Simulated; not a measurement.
# O3SrZr, a composed functional: a self-consistent calculation at fixed positions

Program: an electronic-structure code (development build), plane waves with its own PAW datasets. The cell is a known structure type with other elements put in, at an estimated volume. It was generated, and needn't be a real material.

## Input

Lengths are in Å, energies in eV and positions fractional. Keys for the starting density, mixing and convergence are left out.

```yaml
crystal:
  lattice:
    - [4.124625, 0.0, 0.0]
    - [0.0, 4.124625, 0.0]
    - [0.0, 0.0, 4.124625]
  atoms:
    - { symbol: O, position: [0.5, 0.0, 0.0] }
    - { symbol: O, position: [0.0, 0.5, 0.0] }
    - { symbol: O, position: [0.0, 0.0, 0.5] }
    - { symbol: Sr, position: [0.5, 0.5, 0.5] }
    - { symbol: Zr, position: [0.0, 0.0, 0.0] }
kpoints:
  mp_grid: { grid: [5, 5, 5], shift: [0.5, 0.5, 0.5] }
magnetization:
  spin_polarized: false
scf:
  occupations: { method: fermi_dirac }
  lower_state_search: "off"
hamiltonian:
  pseudopotentials: { kind: paw }
  xc: { exchange: { slater: 0.42, b88: 0.58 }, correlation: lyp }
basis:
  ecutwfc: 420
```

## Result

- Free energy: -9308.8756 eV per cell, -1861.7751 eV per atom (its zero depends on the PAW datasets)
- Energy extrapolated to zero smearing: -9308.8756 eV per cell
- Valence electrons: 40
- k-points at the start of the run: 10
- Spin: not polarised

Electrons near each atom are the smooth valence density's integral over a sphere (radii in Å: O 0.95, Sr 1.40, Zr 1.40). The spheres may overlap, only waves up to 11 Å⁻¹ are summed, and the values aren't ionic charges.

| Atom | Electrons |
|---|---|
| O 1 | 5.73 |
| O 2 | 5.73 |
| O 3 | 5.73 |
| Sr 4 | 7.96 |
| Zr 5 | 10.66 |

Long-wave Fourier components of the smooth valence density, as its integral over the cell times exp(-iG·r), in electrons:

| h k l | d, Å | Re | Im |
|---|---|---|---|
| 0 0 1 | 4.125 | 6.86 | 0.00 |
| 0 1 0 | 4.125 | 6.86 | 0.00 |
| 1 0 0 | 4.125 | 6.86 | 0.00 |
| 0 1 1 | 2.917 | 5.68 | 0.00 |
| 0 1 -1 | 2.917 | 5.68 | 0.00 |
| 1 0 1 | 2.917 | 5.68 | 0.00 |
| 1 0 -1 | 2.917 | 5.68 | 0.00 |
| 1 1 0 | 2.917 | 5.68 | 0.00 |
| 1 -1 0 | 2.917 | 5.68 | 0.00 |
| 1 1 1 | 2.381 | -10.3 | 0.00 |
| 1 1 -1 | 2.381 | -10.3 | 0.00 |
| 1 -1 1 | 2.381 | -10.3 | 0.00 |
| 1 -1 -1 | 2.381 | -10.3 | 0.00 |
| 0 0 2 | 2.062 | 15.4 | 0.00 |

This state isn't known to be the ground state.
